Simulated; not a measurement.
# I2Cd4As6, PBE: a self-consistent calculation at fixed positions

Program: an electronic-structure code (development build), plane waves with its own PAW datasets. The cell is disordered. It was generated, and needn't be a real material.

## Input

Lengths are in Å, energies in eV and positions fractional. Keys for the starting density, mixing and convergence are left out.

```yaml
crystal:
  lattice:
    - [7.067144, -0.143061, -0.710901]
    - [0.42443, 5.440196, -0.208172]
    - [2.297954, -0.677436, 8.060221]
  atoms:
    - { symbol: I, position: [0.188883, 0.910215, 0.063575] }
    - { symbol: I, position: [0.21741, 0.266789, 0.790344] }
    - { symbol: Cd, position: [0.803815, 0.098082, 0.766646] }
    - { symbol: Cd, position: [0.394111, 0.543307, 0.396455] }
    - { symbol: Cd, position: [0.797588, 0.503234, 0.51669] }
    - { symbol: Cd, position: [0.852869, 0.622916, 0.95313] }
    - { symbol: As, position: [0.076751, 0.436966, 0.19768] }
    - { symbol: As, position: [0.559083, 0.981889, 0.178289] }
    - { symbol: As, position: [0.540564, 0.073999, 0.520441] }
    - { symbol: As, position: [0.116287, 0.997527, 0.427439] }
    - { symbol: As, position: [0.462154, 0.430098, 0.029512] }
    - { symbol: As, position: [0.434169, 0.718207, 0.743554] }
kpoints:
  mp_grid: { grid: [3, 4, 3], shift: [0.0, 0.0, 0.0] }
magnetization:
  spin_polarized: false
scf:
  occupations: { method: fermi_dirac }
  lower_state_search: "off"
hamiltonian:
  pseudopotentials: { kind: paw }
  xc: pbe
basis:
  ecutwfc: 420
```

## Result

- Free energy: -77174.5900 eV per cell, -6431.2158 eV per atom (its zero depends on the PAW datasets)
- Energy extrapolated to zero smearing: -77174.4626 eV per cell
- Valence electrons: 204
- k-points at the start of the run: 19
- Spin: not polarised

Electrons near each atom are the smooth valence density's integral over a sphere (radii in Å: I 1.40, Cd 1.40, As 1.40). The spheres may overlap, only waves up to 11 Å⁻¹ are summed, and the values aren't ionic charges.

| Atom | Electrons |
|---|---|
| I 1 | 15.04 |
| I 2 | 15.05 |
| Cd 3 | 18.58 |
| Cd 4 | 18.59 |
| Cd 5 | 18.56 |
| Cd 6 | 18.61 |
| As 7 | 13.71 |
| As 8 | 13.64 |
| As 9 | 13.72 |
| As 10 | 13.61 |
| As 11 | 13.73 |
| As 12 | 13.73 |

Long-wave Fourier components of the smooth valence density, as its integral over the cell times exp(-iG·r), in electrons:

| h k l | d, Å | Re | Im |
|---|---|---|---|
| 0 0 1 | 8.226 | 1.95 | 4.88 |
| 1 0 0 | 6.969 | -12.7 | -6.55 |
| 1 0 1 | 5.880 | -9.11 | -3.91 |
| 0 1 0 | 5.418 | -10.8 | -1.33 |
| 1 0 -1 | 4.891 | 32.7 | -9.09 |
| 0 1 -1 | 4.769 | -11.0 | 0.61 |
| 1 1 0 | 4.453 | -2.59 | -9.32 |
| 0 1 1 | 4.315 | 6.37 | 15.4 |
| 1 -1 0 | 4.122 | 0.58 | 1.93 |
| 0 0 2 | 4.113 | 16.4 | 5.85 |
| 1 -1 1 | 4.005 | -3.89 | 2.43 |
| 1 1 1 | 3.964 | -7.76 | 14.6 |
| 1 1 -1 | 3.869 | -18.5 | 5.67 |
| 1 0 2 | 3.869 | 3.70 | 20.5 |

This state isn't known to be the ground state.
